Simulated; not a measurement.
# Ho2Si4Co2, PBE +U: a self-consistent calculation at fixed positions

Program: an electronic-structure code (development build), plane waves with its own PAW datasets. The cell is strained, with displaced atoms. It was generated, and needn't be a real material.

## Input

Lengths are in Å, energies in eV and positions fractional. Keys for the starting density, mixing and convergence are left out.

```yaml
crystal:
  lattice:
    - [3.945324, -0.004261, 0.019017]
    - [1.98136, -7.914165, -0.039967]
    - [-0.018833, -0.024004, -3.737947]
  atoms:
    - { symbol: Ho, position: [0.11163, 0.77641, 0.745004], spin: 4.0 }
    - { symbol: Ho, position: [0.896604, 0.218175, 0.219839], spin: -4.0 }
    - { symbol: Si, position: [0.266424, 0.489593, 0.258592], spin: 0.0 }
    - { symbol: Si, position: [0.770057, 0.514094, 0.735764], spin: 0.0 }
    - { symbol: Si, position: [0.460151, 0.08789, 0.749652], spin: 0.0 }
    - { symbol: Si, position: [0.535452, 0.913549, 0.271458], spin: 0.0 }
    - { symbol: Co, position: [0.671128, 0.640087, 0.231882], spin: 3.0 }
    - { symbol: Co, position: [0.336135, 0.359901, 0.739173], spin: -3.0 }
kpoints:
  mp_grid: { grid: [5, 3, 5], shift: [0.0, 0.0, 0.5] }
magnetization:
  spin_polarized: true
scf:
  occupations: { method: fermi_dirac, width: 0.0129 }
hamiltonian:
  pseudopotentials: { kind: paw }
  xc: pbe
  hubbard:
    projectors: all-electron-ortho-atomic
    sites:
      - { species: Co, l: d, u_eff: 1.96 }
      - { species: Ho, l: f, u_eff: 4.11 }
basis:
  ecutwfc: 420
```

## Result

- Free energy: -35434.9684 eV per cell, -4429.3711 eV per atom (its zero depends on the PAW datasets)
- Energy extrapolated to zero smearing: -35434.9668 eV per cell
- Valence electrons: 92
- k-points at the start of the run: 38
- Spin: collinear
- Total spin moment of the cell: about 0.0 μB

Electrons near each atom are the smooth valence density's integral over a sphere (radii in Å: Ho 1.40, Si 1.40, Co 1.39). The spheres may overlap, only waves up to 11 Å⁻¹ are summed, and the values aren't ionic charges. The spin moments are the program's own, from other spheres that don't overlap.

| Atom | Electrons | Spin moment, μB |
|---|---|---|
| Ho 1 | 18.97 | 4.00 |
| Ho 2 | 18.95 | -4.00 |
| Si 3 | 4.26 | 0.00 |
| Si 4 | 4.25 | 0.00 |
| Si 5 | 3.87 | 0.00 |
| Si 6 | 3.84 | 0.00 |
| Co 7 | 17.78 | 0.02 |
| Co 8 | 17.76 | -0.02 |

Long-wave Fourier components of the smooth valence density, as its integral over the cell times exp(-iG·r), in electrons:

| h k l | d, Å | Re | Im |
|---|---|---|---|
| 0 1 0 | 7.912 | -14.6 | 0.17 |
| 0 2 0 | 3.956 | -29.4 | -1.12 |
| 1 1 0 | 3.830 | 9.66 | 0.03 |
| 1 0 0 | 3.826 | 6.68 | -0.37 |
| 0 0 1 | 3.738 | 2.53 | 0.34 |
| 0 1 1 | 3.396 | -6.15 | -1.82 |
| 0 1 -1 | 3.363 | 6.32 | -0.89 |
| 1 2 0 | 3.163 | 9.47 | -0.74 |
| 1 -1 0 | 3.156 | 11.0 | -0.08 |
| 0 2 1 | 2.734 | -32.8 | -3.86 |
| 0 2 -1 | 2.700 | 28.5 | -2.75 |
| 1 0 -1 | 2.691 | -33.3 | 4.04 |
| 1 1 -1 | 2.684 | 38.4 | -4.32 |
| 1 1 1 | 2.666 | -35.6 | -3.18 |

This state isn't known to be the ground state. An open f shell has many self-consistent states, and a run often ends in a higher one.
